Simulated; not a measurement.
# Ni4N6, PBE +U: a self-consistent calculation at fixed positions

Program: an electronic-structure code (development build), plane waves with its own PAW datasets. The cell is a known structure type with other elements put in, at an estimated volume. It was generated, and needn't be a real material.

## Input

Lengths are in Å, energies in eV and positions fractional. Keys for the starting density, mixing and convergence are left out.

```yaml
crystal:
  lattice:
    - [4.76635891, 0.0, 0.0]
    - [-2.38317946, 4.12779109, 0.0]
    - [-2.38317946, 1.37593036, 4.37918755]
  atoms:
    - { symbol: Ni, position: [0.3463, 0.6537, 0.0389] }
    - { symbol: Ni, position: [0.1537, 0.8463, 0.4611] }
    - { symbol: Ni, position: [0.6537, 0.3463, 0.9611] }
    - { symbol: Ni, position: [0.8463, 0.1537, 0.5389] }
    - { symbol: "N", position: [0.5643, 0.75, 0.75] }
    - { symbol: "N", position: [0.25, 0.0643, 0.75] }
    - { symbol: "N", position: [0.9357, 0.4357, 0.75] }
    - { symbol: "N", position: [0.4357, 0.25, 0.25] }
    - { symbol: "N", position: [0.75, 0.9357, 0.25] }
    - { symbol: "N", position: [0.0643, 0.5643, 0.25] }
kpoints:
  mp_grid: { grid: [5, 5, 4], shift: [0.5, 0.5, 0.5] }
magnetization:
  spin_polarized: true
scf:
  occupations: { method: fermi_dirac }
hamiltonian:
  pseudopotentials: { kind: paw }
  xc: pbe
  hubbard:
    projectors: all-electron-ortho-atomic
    sites:
      - { species: Ni, l: d, u_eff: 4.45 }
      - { species: "N", l: p, u_eff: 0.0 }
    v: [{ species: [Ni, "N"], l: [d, p], v: 1.28, r_cut: 2.255 }]
basis:
  ecutwfc: 420
```

## Result

- Free energy: -25648.4509 eV per cell, -2564.8451 eV per atom (its zero depends on the PAW datasets)
- Energy extrapolated to zero smearing: -25648.3738 eV per cell
- Valence electrons: 102
- k-points at the start of the run: 30
- Spin: collinear, with every site's spin moment under 0.01 μB

Electrons near each atom are the smooth valence density's integral over a sphere (radii in Å: Ni 1.38, N 1.02). The spheres may overlap, only waves up to 11 Å⁻¹ are summed, and the values aren't ionic charges.

| Atom | Electrons |
|---|---|
| Ni 1 | 19.00 |
| Ni 2 | 19.00 |
| Ni 3 | 19.00 |
| Ni 4 | 19.00 |
| N 5 | 4.80 |
| N 6 | 4.80 |
| N 7 | 4.80 |
| N 8 | 4.80 |
| N 9 | 4.80 |
| N 10 | 4.80 |

Long-wave Fourier components of the smooth valence density, as its integral over the cell times exp(-iG·r), in electrons:

| h k l | d, Å | Re | Im |
|---|---|---|---|
| 1 0 -1 | 3.495 | -21.8 | 0.00 |
| 1 -1 0 | 3.495 | -21.8 | 0.00 |
| 0 1 1 | 3.495 | -21.8 | 0.00 |
| 1 -1 -2 | 2.570 | -36.1 | 0.00 |
| 0 1 -1 | 2.570 | -36.1 | 0.00 |
| 1 0 1 | 2.570 | -36.1 | 0.00 |
| 2 -1 -1 | 2.383 | 39.7 | 0.00 |
| 1 -2 -1 | 2.383 | 39.7 | 0.00 |
| 1 1 0 | 2.383 | 39.7 | 0.00 |
| 0 0 2 | 2.190 | 25.5 | 0.00 |
| 1 -2 -2 | 2.093 | -11.1 | 0.00 |
| 2 -1 0 | 2.093 | -11.1 | 0.00 |
| 2 -1 -2 | 2.093 | 11.1 | 0.00 |
| 1 1 1 | 2.093 | 11.1 | 0.00 |

This state isn't known to be the ground state.
